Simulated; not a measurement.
# FeAl, PBE: a self-consistent calculation at fixed positions

Program: an electronic-structure code (development build), plane waves with its own PAW datasets. The cell matches entry 1541193 of the Crystallography Open Database, at 1.008 times its volume per atom.

## Input

Lengths are in Å, energies in eV and positions fractional. Keys for the starting density, mixing and convergence are left out.

```yaml
crystal:
  lattice:
    - [2.917567, 0.0, 0.0]
    - [0.0, 2.917567, 0.0]
    - [0.0, 0.0, 2.917567]
  atoms:
    - { symbol: Fe, position: [0.5, 0.5, 0.5] }
    - { symbol: Al, position: [0.0, 0.0, 0.0] }
kpoints:
  mp_grid: { grid: [6, 6, 6], shift: [0.0, 0.0, 0.0] }
magnetization:
  spin_polarized: false
scf:
  occupations: { method: fermi_dirac }
  lower_state_search: "off"
hamiltonian:
  pseudopotentials: { kind: paw }
  xc: pbe
basis:
  ecutwfc: 420
```

## Result

- Free energy: -5018.6058 eV per cell, -2509.3029 eV per atom (its zero depends on the PAW datasets)
- Energy extrapolated to zero smearing: -5018.5562 eV per cell
- Valence electrons: 19
- k-points at the start of the run: 20
- Spin: not polarised

Electrons near each atom are the smooth valence density's integral over a sphere (radii in Å: Fe 1.40, Al 1.40). The spheres may overlap, only waves up to 11 Å⁻¹ are summed, and the values aren't ionic charges.

| Atom | Electrons |
|---|---|
| Fe 1 | 15.98 |
| Al 2 | 2.60 |

Long-wave Fourier components of the smooth valence density, as its integral over the cell times exp(-iG·r), in electrons:

| h k l | d, Å | Re | Im |
|---|---|---|---|
| 0 0 1 | 2.918 | -10.8 | 0.00 |
| 0 1 0 | 2.918 | -10.8 | 0.00 |
| 1 0 0 | 2.918 | -10.8 | 0.00 |
| 0 1 1 | 2.063 | 8.50 | 0.00 |
| 0 1 -1 | 2.063 | 8.50 | 0.00 |
| 1 0 1 | 2.063 | 8.50 | 0.00 |
| 1 0 -1 | 2.063 | 8.50 | 0.00 |
| 1 1 0 | 2.063 | 8.50 | 0.00 |
| 1 -1 0 | 2.063 | 8.50 | 0.00 |
| 1 1 1 | 1.685 | -7.10 | 0.00 |
| 1 1 -1 | 1.685 | -7.10 | 0.00 |
| 1 -1 1 | 1.685 | -7.10 | 0.00 |
| 1 -1 -1 | 1.685 | -7.10 | 0.00 |
| 0 0 2 | 1.459 | 5.57 | 0.00 |

This state isn't known to be the ground state.
